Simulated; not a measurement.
# BiPd3, a composed functional: a self-consistent calculation at fixed positions

Program: an electronic-structure code (development build), plane waves with its own PAW datasets. The cell is a known structure type with other elements put in, at an estimated volume. It was generated, and needn't be a real material.

## Input

Lengths are in Å, energies in eV and positions fractional. Keys for the starting density, mixing and convergence are left out.

```yaml
crystal:
  lattice:
    - [4.050354, 0.0, 0.0]
    - [0.0, 4.050354, 0.0]
    - [0.0, 0.0, 4.050354]
  atoms:
    - { symbol: Bi, position: [0.0, 0.0, 0.0] }
    - { symbol: Pd, position: [0.0, 0.5, 0.5] }
    - { symbol: Pd, position: [0.5, 0.0, 0.5] }
    - { symbol: Pd, position: [0.5, 0.5, 0.0] }
kpoints:
  mp_grid: { grid: [3, 3, 3], shift: [0, 0, 0] }
magnetization:
  spin_polarized: false
scf:
  occupations: { method: fermi_dirac }
hamiltonian:
  pseudopotentials: { kind: paw }
  xc:
    exchange: pbe
    correlation: pbe
    exx: { coeff: 0.355, omega: 0.102 }
basis:
  ecutwfc: 420
```

## Result

The hybrid ran on the mesh above. Its free energy and density were then corrected to a 5×5×5 mesh, by adding the change that a PBE run showed between the two meshes.

- Free energy: -33332.6389 eV per cell, -8333.1597 eV per atom (its zero depends on the PAW datasets)
- Valence electrons: 69
- k-points at the start of the run: 4
- Spin: not polarised

Electrons near each atom are the smooth valence density's integral over a sphere (radii in Å: Bi 1.40, Pd 1.40). The spheres may overlap, only waves up to 11 Å⁻¹ are summed, and the values aren't ionic charges.

| Atom | Electrons |
|---|---|
| Bi 1 | 12.91 |
| Pd 2 | 17.43 |
| Pd 3 | 17.43 |
| Pd 4 | 17.43 |

Long-wave Fourier components of the smooth valence density, as its integral over the cell times exp(-iG·r), in electrons:

| h k l | d, Å | Re | Im |
|---|---|---|---|
| 0 0 1 | 4.050 | -3.96 | 0.00 |
| 0 1 0 | 4.050 | -3.96 | 0.00 |
| 1 0 0 | 4.050 | -3.96 | 0.00 |
| 0 1 1 | 2.864 | -3.80 | 0.00 |
| 0 1 -1 | 2.864 | -3.80 | 0.00 |
| 1 0 1 | 2.864 | -3.80 | 0.00 |
| 1 0 -1 | 2.864 | -3.80 | 0.00 |
| 1 1 0 | 2.864 | -3.80 | 0.00 |
| 1 -1 0 | 2.864 | -3.80 | 0.00 |
| 1 1 1 | 2.338 | 33.2 | 0.00 |
| 1 1 -1 | 2.338 | 33.2 | 0.00 |
| 1 -1 1 | 2.338 | 33.2 | 0.00 |
| 1 -1 -1 | 2.338 | 33.2 | 0.00 |
| 0 0 2 | 2.025 | 27.2 | 0.00 |

This state isn't known to be the ground state.
